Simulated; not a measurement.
# Cr8As6, revPBE: a self-consistent calculation at fixed positions

Program: an electronic-structure code (development build), plane waves with its own PAW datasets. The cell is a slab in vacuum. It was generated, and needn't be a real material.

## Input

Lengths are in Å, energies in eV and positions fractional. Keys for the starting density, mixing and convergence are left out.

```yaml
crystal:
  lattice:
    - [3.61104, 0.0, 0.0]
    - [-1.869187, 6.822447, 0.0]
    - [0.0, 0.0, 19.078363]
  atoms:
    - { symbol: Cr, position: [0.578366, 0.534349, 0.324875] }
    - { symbol: As, position: [0.808823, 0.897551, 0.357868] }
    - { symbol: Cr, position: [0.398, 0.118187, 0.392253] }
    - { symbol: As, position: [0.398447, 0.716693, 0.036187] }
    - { symbol: Cr, position: [0.988601, 0.177031, 0.292037] }
    - { symbol: Cr, position: [0.424036, 0.246075, 0.168744] }
    - { symbol: As, position: [0.582191, 0.284545, 0.049525] }
    - { symbol: Cr, position: [0.376282, 0.887234, 0.276711] }
    - { symbol: As, position: [0.903506, 0.991605, 0.172951] }
    - { symbol: As, position: [0.227022, 0.557615, 0.217538] }
    - { symbol: As, position: [0.965076, 0.356954, 0.385566] }
    - { symbol: Cr, position: [0.014278, 0.065956, 0.045427] }
    - { symbol: Cr, position: [0.160541, 0.688605, 0.462166] }
    - { symbol: Cr, position: [0.745837, 0.631324, 0.120944] }
kpoints:
  mp_grid: { grid: [5, 3, 1], shift: [0.5, 0.0, 0.0] }
magnetization:
  spin_polarized: false
scf:
  occupations: { method: gaussian, width: 0.0165 }
  lower_state_search: "off"
hamiltonian:
  pseudopotentials: { kind: paw }
  xc: revpbe
basis:
  ecutwfc: 420
```

## Result

- Free energy: -56197.7691 eV per cell, -4014.1264 eV per atom (its zero depends on the PAW datasets)
- Energy extrapolated to zero smearing: -56197.7662 eV per cell
- Valence electrons: 202
- k-points at the start of the run: 8
- Spin: not polarised

Electrons near each atom are the smooth valence density's integral over a sphere (radii in Å: Cr 1.40, As 1.40). The spheres may overlap, only waves up to 11 Å⁻¹ are summed, and the values aren't ionic charges.

| Atom | Electrons |
|---|---|
| Cr 1 | 13.33 |
| As 2 | 14.67 |
| Cr 3 | 13.58 |
| As 4 | 13.99 |
| Cr 5 | 13.78 |
| Cr 6 | 13.45 |
| As 7 | 14.31 |
| Cr 8 | 13.60 |
| As 9 | 14.31 |
| As 10 | 14.17 |
| As 11 | 14.61 |
| Cr 12 | 13.31 |
| Cr 13 | 12.68 |
| Cr 14 | 13.39 |

Long-wave Fourier components of the smooth valence density, as its integral over the cell times exp(-iG·r), in electrons:

| h k l | d, Å | Re | Im |
|---|---|---|---|
| 0 0 1 | 19.078 | 11.7 | -134 |
| 0 0 2 | 9.539 | -10.3 | 5.27 |
| 0 1 0 | 6.822 | 8.32 | -2.78 |
| 0 1 1 | 6.424 | -2.92 | -11.3 |
| 0 1 -1 | 6.424 | 8.08 | 3.08 |
| 0 0 3 | 6.359 | 28.1 | -40.4 |
| 0 1 2 | 5.549 | -1.51 | 8.63 |
| 0 1 -2 | 5.549 | -6.64 | 0.95 |
| 0 0 4 | 4.770 | -12.5 | -18.6 |
| 0 1 3 | 4.652 | 4.12 | -9.12 |
| 0 1 -3 | 4.652 | 17.7 | -10.1 |
| 0 1 4 | 3.909 | -2.42 | 10.0 |
| 0 1 -4 | 3.909 | -0.88 | 22.0 |
| 0 0 5 | 3.816 | 14.8 | -7.93 |

This state isn't known to be the ground state.
